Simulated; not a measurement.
# Li4Cl8, r2SCAN: a self-consistent calculation at fixed positions

Program: an electronic-structure code (development build), plane waves with its own PAW datasets. The cell is a known structure type with other elements put in, then strained and with its atoms displaced. It was generated, and needn't be a real material.

## Input

Lengths are in Å, energies in eV and positions fractional. Keys for the starting density, mixing and convergence are left out.

```yaml
crystal:
  lattice:
    - [-0.006002, 6.377121, 0.040226]
    - [6.388714, -0.006002, 0.002851]
    - [3.188453, 3.144596, -6.458051]
  atoms:
    - { symbol: Li, position: [0.385861, 0.112938, 0.760752] }
    - { symbol: Li, position: [0.62546, 0.881271, 0.261144] }
    - { symbol: Cl, position: [0.874932, 0.649896, 0.115769] }
    - { symbol: Cl, position: [0.1546, 0.029605, 0.595787] }
    - { symbol: Cl, position: [0.520574, 0.244655, 0.078215] }
    - { symbol: Cl, position: [0.725964, 0.382207, 0.591597] }
    - { symbol: Cl, position: [0.128126, 0.322087, 0.922525] }
    - { symbol: Cl, position: [0.837971, 0.980542, 0.398741] }
    - { symbol: Cl, position: [0.472781, 0.771258, 0.89402] }
    - { symbol: Cl, position: [0.274558, 0.630866, 0.412722] }
    - { symbol: Li, position: [0.888448, 0.626675, 0.740238] }
    - { symbol: Li, position: [0.138866, 0.370169, 0.240807] }
kpoints:
  mp_grid: { grid: [3, 3, 3], shift: [0.5, 0.5, 0.5] }
magnetization:
  spin_polarized: false
scf:
  occupations: { method: gaussian, width: 0.1219 }
  lower_state_search: "off"
hamiltonian:
  pseudopotentials: { kind: paw }
  xc: r2scan
basis:
  ecutwfc: 500
```

## Result

- Free energy: -9500.3718 eV per cell, -791.6976 eV per atom (its zero depends on the PAW datasets)
- Energy extrapolated to zero smearing: -9500.2998 eV per cell
- Valence electrons: 68
- k-points at the start of the run: 14
- Spin: not polarised

Electrons near each atom are the smooth valence density's integral over a sphere (radii in Å: Li 1.40, Cl 1.28). The spheres may overlap, only waves up to 11 Å⁻¹ are summed, and the values aren't ionic charges.

| Atom | Electrons |
|---|---|
| Li 1 | 2.98 |
| Li 2 | 2.89 |
| Cl 3 | 6.04 |
| Cl 4 | 6.06 |
| Cl 5 | 6.06 |
| Cl 6 | 6.04 |
| Cl 7 | 6.05 |
| Cl 8 | 6.07 |
| Cl 9 | 6.09 |
| Cl 10 | 6.07 |
| Li 11 | 2.38 |
| Li 12 | 2.46 |

Long-wave Fourier components of the smooth valence density, as its integral over the cell times exp(-iG·r), in electrons:

| h k l | d, Å | Re | Im |
|---|---|---|---|
| 0 0 1 | 6.479 | -0.16 | -0.35 |
| 1 0 0 | 5.750 | 0.97 | -0.37 |
| 0 1 0 | 5.732 | -1.39 | -0.54 |
| 0 1 1 | 5.728 | -1.92 | -1.09 |
| 1 0 1 | 5.693 | -1.48 | -2.57 |
| 1 -1 0 | 4.518 | 0.69 | -0.24 |
| 1 1 1 | 4.509 | -2.35 | 0.85 |
| 1 -1 -1 | 3.720 | -6.21 | 0.36 |
| 1 1 0 | 3.718 | -5.15 | -0.67 |
| 1 -1 1 | 3.691 | 5.76 | -0.84 |
| 1 1 2 | 3.684 | 6.93 | 0.89 |
| 1 0 -1 | 3.597 | -8.82 | 0.24 |
| 0 1 -1 | 3.580 | -8.03 | -2.42 |
| 0 1 2 | 3.577 | -9.12 | -0.42 |

This state isn't known to be the ground state.
